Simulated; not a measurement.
# BaF8B2, r2SCAN: a self-consistent calculation at fixed positions

Program: an electronic-structure code (development build), plane waves with its own PAW datasets. The cell is strained, with displaced atoms. It was generated, and needn't be a real material.

## Input

Lengths are in Å, energies in eV and positions fractional. Keys for the starting density, mixing and convergence are left out.

```yaml
crystal:
  lattice:
    - [0.054869, 5.069186, -0.055389]
    - [6.094955, -2.466121, 0.110781]
    - [1.676212, 0.068241, -4.441099]
  atoms:
    - { symbol: Ba, position: [0.004218, 0.999887, 0.002662] }
    - { symbol: F, position: [0.599932, 0.199343, 0.075279] }
    - { symbol: F, position: [0.400579, 0.798097, 0.929896] }
    - { symbol: F, position: [0.767551, 0.541104, 0.148755] }
    - { symbol: F, position: [0.230562, 0.460816, 0.846035] }
    - { symbol: F, position: [0.389782, 0.23282, 0.470977] }
    - { symbol: F, position: [0.15523, 0.768105, 0.533393] }
    - { symbol: F, position: [0.614141, 0.773018, 0.532844] }
    - { symbol: F, position: [0.8466, 0.233118, 0.463052] }
    - { symbol: B, position: [0.652153, 0.304639, 0.292774] }
    - { symbol: B, position: [0.348674, 0.690595, 0.703428] }
kpoints:
  mp_grid: { grid: [4, 3, 4], shift: [0.5, 0.0, 0.5] }
magnetization:
  spin_polarized: false
scf:
  occupations: { method: fermi_dirac }
  lower_state_search: "off"
hamiltonian:
  pseudopotentials: { kind: paw }
  xc: r2scan
basis:
  ecutwfc: 500
```

## Result

- Free energy: -12770.7922 eV per cell, -1160.9811 eV per atom (its zero depends on the PAW datasets)
- Energy extrapolated to zero smearing: -12770.7922 eV per cell
- Valence electrons: 72
- k-points at the start of the run: 24
- Spin: not polarised

Electrons near each atom are the smooth valence density's integral over a sphere (radii in Å: Ba 1.40, F 0.96, B 1.15). The spheres may overlap, only waves up to 11 Å⁻¹ are summed, and the values aren't ionic charges.

| Atom | Electrons |
|---|---|
| Ba 1 | 7.27 |
| F 2 | 6.88 |
| F 3 | 6.86 |
| F 4 | 6.89 |
| F 5 | 6.91 |
| F 6 | 6.87 |
| F 7 | 6.85 |
| F 8 | 6.88 |
| F 9 | 6.86 |
| B 10 | 6.22 |
| B 11 | 6.22 |

Long-wave Fourier components of the smooth valence density, as its integral over the cell times exp(-iG·r), in electrons:

| h k l | d, Å | Re | Im |
|---|---|---|---|
| 0 1 0 | 5.757 | -0.23 | 0.07 |
| 1 0 0 | 4.660 | -7.53 | -0.05 |
| 1 -1 0 | 4.616 | -7.37 | 0.04 |
| 0 0 1 | 4.463 | -1.31 | -0.17 |
| 0 1 1 | 4.307 | -11.5 | -0.07 |
| 1 0 1 | 3.513 | 14.6 | -0.05 |
| 1 -1 -1 | 3.412 | 14.1 | -0.36 |
| 1 1 0 | 3.079 | 6.70 | 0.10 |
| 0 1 -1 | 3.059 | 6.88 | 0.43 |
| 1 -2 0 | 3.041 | 6.72 | -0.06 |
| 1 -1 1 | 3.037 | -14.7 | 0.05 |
| 1 0 -1 | 2.995 | -15.3 | 0.05 |
| 1 1 1 | 2.961 | -0.77 | -0.82 |
| 0 2 1 | 2.912 | 15.0 | -0.41 |

This state isn't known to be the ground state.
